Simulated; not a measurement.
# O4NdClBi2, PBE +U: a self-consistent calculation at fixed positions

Program: an electronic-structure code (development build), plane waves with its own PAW datasets. The cell is a known structure type with other elements put in, then strained and with its atoms displaced. It was generated, and needn't be a real material.

## Input

Lengths are in Å, energies in eV and positions fractional. Keys for the starting density, mixing and convergence are left out.

```yaml
crystal:
  lattice:
    - [3.912347, 0.014047, 0.054677]
    - [0.014047, 3.869403, -0.00297]
    - [0.125889, -0.006839, 8.982583]
  atoms:
    - { symbol: O, position: [0.510846, 0.007259, 0.840106] }
    - { symbol: O, position: [0.01157, 0.497067, 0.835927] }
    - { symbol: O, position: [0.500721, 0.007081, 0.165701] }
    - { symbol: O, position: [0.997699, 0.521118, 0.148235] }
    - { symbol: Nd, position: [0.988321, 0.007302, 0.002644] }
    - { symbol: Cl, position: [0.008128, 0.009655, 0.497869] }
    - { symbol: Bi, position: [0.498945, 0.495318, 0.716211] }
    - { symbol: Bi, position: [0.504392, 0.503768, 0.275512] }
kpoints:
  mp_grid: { grid: [5, 5, 2], shift: [0.0, 0.5, 0.0] }
magnetization:
  spin_polarized: false
scf:
  occupations: { method: gaussian, width: 0.1951 }
hamiltonian:
  pseudopotentials: { kind: paw }
  xc: pbe
  hubbard:
    projectors: all-electron-ortho-atomic
    sites: [{ species: Nd, l: f, u: 7.9, j: 0.77 }]
basis:
  ecutwfc: 420
```

## Result

- Free energy: -35473.6346 eV per cell, -4434.2043 eV per atom (its zero depends on the PAW datasets)
- Energy extrapolated to zero smearing: -35473.5927 eV per cell
- Valence electrons: 75
- k-points at the start of the run: 26
- Spin: not polarised

Electrons near each atom are the smooth valence density's integral over a sphere (radii in Å: O 0.95, Nd 1.40, Cl 1.28, Bi 1.40). The spheres may overlap, only waves up to 11 Å⁻¹ are summed, and the values aren't ionic charges.

| Atom | Electrons |
|---|---|
| O 1 | 5.70 |
| O 2 | 5.70 |
| O 3 | 5.74 |
| O 4 | 5.72 |
| Nd 5 | 11.57 |
| Cl 6 | 6.18 |
| Bi 7 | 12.74 |
| Bi 8 | 12.77 |

Eigenvalues of the Hubbard occupation matrices (for one spin):

- Nd 5 4f: 0.01 0.01 0.01 0.01 0.04 0.51 1.00

Long-wave Fourier components of the smooth valence density, as its integral over the cell times exp(-iG·r), in electrons:

| h k l | d, Å | Re | Im |
|---|---|---|---|
| 0 0 1 | 8.980 | 13.6 | -0.19 |
| 0 0 2 | 4.490 | -14.2 | -1.42 |
| 1 0 0 | 3.911 | -6.25 | 0.67 |
| 0 1 0 | 3.869 | -6.16 | -0.60 |
| 1 0 1 | 3.623 | 7.92 | 1.11 |
| 0 1 -1 | 3.556 | 5.69 | 0.54 |
| 0 1 1 | 3.551 | 7.82 | -0.49 |
| 1 0 -1 | 3.550 | 7.00 | 0.53 |
| 0 0 3 | 2.993 | -6.47 | -0.64 |
| 1 0 2 | 2.991 | 25.3 | 0.27 |
| 0 1 -2 | 2.933 | 22.8 | -1.51 |
| 0 1 2 | 2.929 | 23.7 | 0.65 |
| 1 0 -2 | 2.909 | 24.4 | -0.01 |
| 1 1 0 | 2.761 | 6.17 | 1.14 |

This state isn't known to be the ground state.
